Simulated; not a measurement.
# B3N6LiSr4, r2SCAN: a self-consistent calculation at fixed positions

Program: an electronic-structure code (development build), plane waves with its own PAW datasets. The cell is strained, with displaced atoms. It was generated, and needn't be a real material. It carries a charge of +2 e.

## Input

Lengths are in Å, energies in eV and positions fractional. Keys for the starting density, mixing and convergence are left out.

```yaml
crystal:
  lattice:
    - [-3.713565, 3.731396, 3.818584]
    - [3.96705, -3.688872, 4.029544]
    - [3.749327, 3.724634, -3.77606]
  atoms:
    - { symbol: B, position: [0.973476, 0.492377, 0.48073] }
    - { symbol: B, position: [0.497455, 0.998167, 0.485039] }
    - { symbol: B, position: [0.509803, 0.49562, 0.001661] }
    - { symbol: "N", position: [0.019162, 0.340449, 0.338375] }
    - { symbol: "N", position: [0.308142, 0.99431, 0.321343] }
    - { symbol: "N", position: [0.977996, 0.656835, 0.67664] }
    - { symbol: "N", position: [0.690452, 0.04143, 0.721832] }
    - { symbol: "N", position: [0.334707, 0.323202, 0.992879] }
    - { symbol: "N", position: [0.691379, 0.66607, 0.981792] }
    - { symbol: Li, position: [0.997357, 0.993883, 0.005223] }
    - { symbol: Sr, position: [0.51502, 0.493969, 0.49428] }
    - { symbol: Sr, position: [0.493153, 0.005764, 0.996113] }
    - { symbol: Sr, position: [0.997522, 0.997056, 0.520776] }
    - { symbol: Sr, position: [0.006524, 0.497354, 0.994072] }
kpoints:
  mp_grid: { grid: [4, 3, 4], shift: [0.0, 0.5, 0.0] }
magnetization:
  spin_polarized: false
scf:
  occupations: { method: fermi_dirac }
  lower_state_search: "off"
hamiltonian:
  pseudopotentials: { kind: paw }
  xc: r2scan
total_charge: 2
basis:
  ecutwfc: 500
```

## Result

- Free energy: -17231.6310 eV per cell, -1230.8308 eV per atom (its zero depends on the PAW datasets)
- Energy extrapolated to zero smearing: -17231.4571 eV per cell
- Valence electrons: 80
- k-points at the start of the run: 26
- Spin: not polarised

Electrons near each atom are the smooth valence density's integral over a sphere (radii in Å: B 1.15, N 1.02, Li 1.40, Sr 1.40). The spheres may overlap, only waves up to 11 Å⁻¹ are summed, and the values aren't ionic charges.

| Atom | Electrons |
|---|---|
| B 1 | 4.29 |
| B 2 | 4.03 |
| B 3 | 4.00 |
| N 4 | 4.97 |
| N 5 | 5.02 |
| N 6 | 4.97 |
| N 7 | 4.82 |
| N 8 | 5.03 |
| N 9 | 4.83 |
| Li 10 | 2.52 |
| Sr 11 | 7.98 |
| Sr 12 | 7.97 |
| Sr 13 | 7.95 |
| Sr 14 | 8.00 |

Long-wave Fourier components of the smooth valence density, as the integral over the cell of the density times exp(-iG·r), in electrons:

| h k l | d, Å | Re | Im |
|---|---|---|---|
| 0 1 0 | 5.681 | -0.19 | -1.86 |
| 1 0 0 | 5.430 | 2.12 | 1.08 |
| 0 0 1 | 5.381 | 2.29 | 1.93 |
| 0 1 -1 | 5.372 | 1.33 | -0.65 |
| 1 -1 0 | 5.334 | 0.84 | -3.30 |
| 1 0 -1 | 5.323 | 2.35 | -1.05 |
| 1 1 -1 | 3.918 | -5.36 | 1.70 |
| 1 -1 -1 | 3.852 | -5.31 | 0.41 |
| 1 -1 1 | 3.728 | -5.42 | 0.58 |
| 1 1 0 | 3.251 | -10.5 | 0.07 |
| 0 1 1 | 3.221 | -7.87 | 0.59 |
| 0 2 -1 | 3.215 | -12.5 | -0.87 |
| 1 -2 0 | 3.189 | -11.4 | -0.49 |
| 1 0 1 | 3.137 | -12.8 | 0.66 |

This state isn't known to be the ground state.
